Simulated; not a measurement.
# Ti2Se2Sb2, PBE: a self-consistent calculation at fixed positions

Program: an electronic-structure code (development build), plane waves with its own PAW datasets. The cell is a known structure type with other elements put in, then strained and with its atoms displaced. It was generated, and needn't be a real material.

## Input

Lengths are in Å, energies in eV and positions fractional. Keys for the starting density, mixing and convergence are left out.

```yaml
crystal:
  lattice:
    - [3.963001, 0.030027, -0.139625]
    - [0.030027, 3.977438, -0.108151]
    - [-0.290459, -0.224984, 8.503189]
  atoms:
    - { symbol: Ti, position: [0.004828, 0.968458, 0.994282] }
    - { symbol: Ti, position: [0.484155, 0.5013, 0.997143] }
    - { symbol: Se, position: [0.486889, 0.989748, 0.643981] }
    - { symbol: Se, position: [0.972693, 0.491143, 0.360405] }
    - { symbol: Sb, position: [0.48235, 0.016251, 0.29156] }
    - { symbol: Sb, position: [0.997607, 0.490092, 0.705634] }
kpoints:
  mp_grid: { grid: [5, 5, 2], shift: [0.5, 0.0, 0.0] }
magnetization:
  spin_polarized: true
  magnetic_field: -9.55
scf:
  occupations: { method: fermi_dirac }
hamiltonian:
  pseudopotentials: { kind: paw }
  xc: pbe
basis:
  ecutwfc: 420
```

## Result

- Free energy: -28904.8146 eV per cell, -4817.4691 eV per atom (its zero depends on the PAW datasets)
- Energy extrapolated to zero smearing: -28904.6941 eV per cell
- Valence electrons: 86
- k-points at the start of the run: 26
- Spin: collinear
- Total spin moment of the cell: about 0.0 μB

Electrons near each atom are the smooth valence density's integral over a sphere (radii in Å: Ti 1.40, Se 1.40, Sb 1.40). The spheres may overlap, only waves up to 11 Å⁻¹ are summed, and the values aren't ionic charges. The spin moments are the program's own, from other spheres that don't overlap.

| Atom | Electrons | Spin moment, μB |
|---|---|---|
| Ti 1 | 10.77 | -0.01 |
| Ti 2 | 10.76 | -0.01 |
| Se 3 | 14.93 | 0.00 |
| Se 4 | 14.94 | 0.00 |
| Sb 5 | 13.05 | 0.00 |
| Sb 6 | 13.06 | 0.00 |

Long-wave Fourier components of the smooth valence density, as its integral over the cell times exp(-iG·r), in electrons:

| h k l | d, Å | Re | Im |
|---|---|---|---|
| 0 0 1 | 8.479 | -4.12 | 0.79 |
| 0 0 2 | 4.239 | -6.25 | 0.80 |
| 0 1 0 | 3.973 | -0.22 | 0.20 |
| 1 0 0 | 3.956 | -0.03 | -1.11 |
| 1 0 -1 | 3.683 | -1.48 | -2.72 |
| 0 1 -1 | 3.673 | 1.86 | 2.80 |
| 0 1 1 | 3.527 | -1.30 | 1.60 |
| 1 0 1 | 3.494 | 0.82 | -0.66 |
| 1 0 -2 | 2.997 | 2.82 | -12.6 |
| 0 1 -2 | 2.978 | -2.16 | 14.5 |
| 0 0 3 | 2.826 | 44.8 | 0.69 |
| 0 1 2 | 2.825 | 0.41 | -8.96 |
| 1 1 0 | 2.821 | -23.8 | -2.84 |
| 1 0 2 | 2.798 | -1.31 | 11.5 |

This state isn't known to be the ground state.
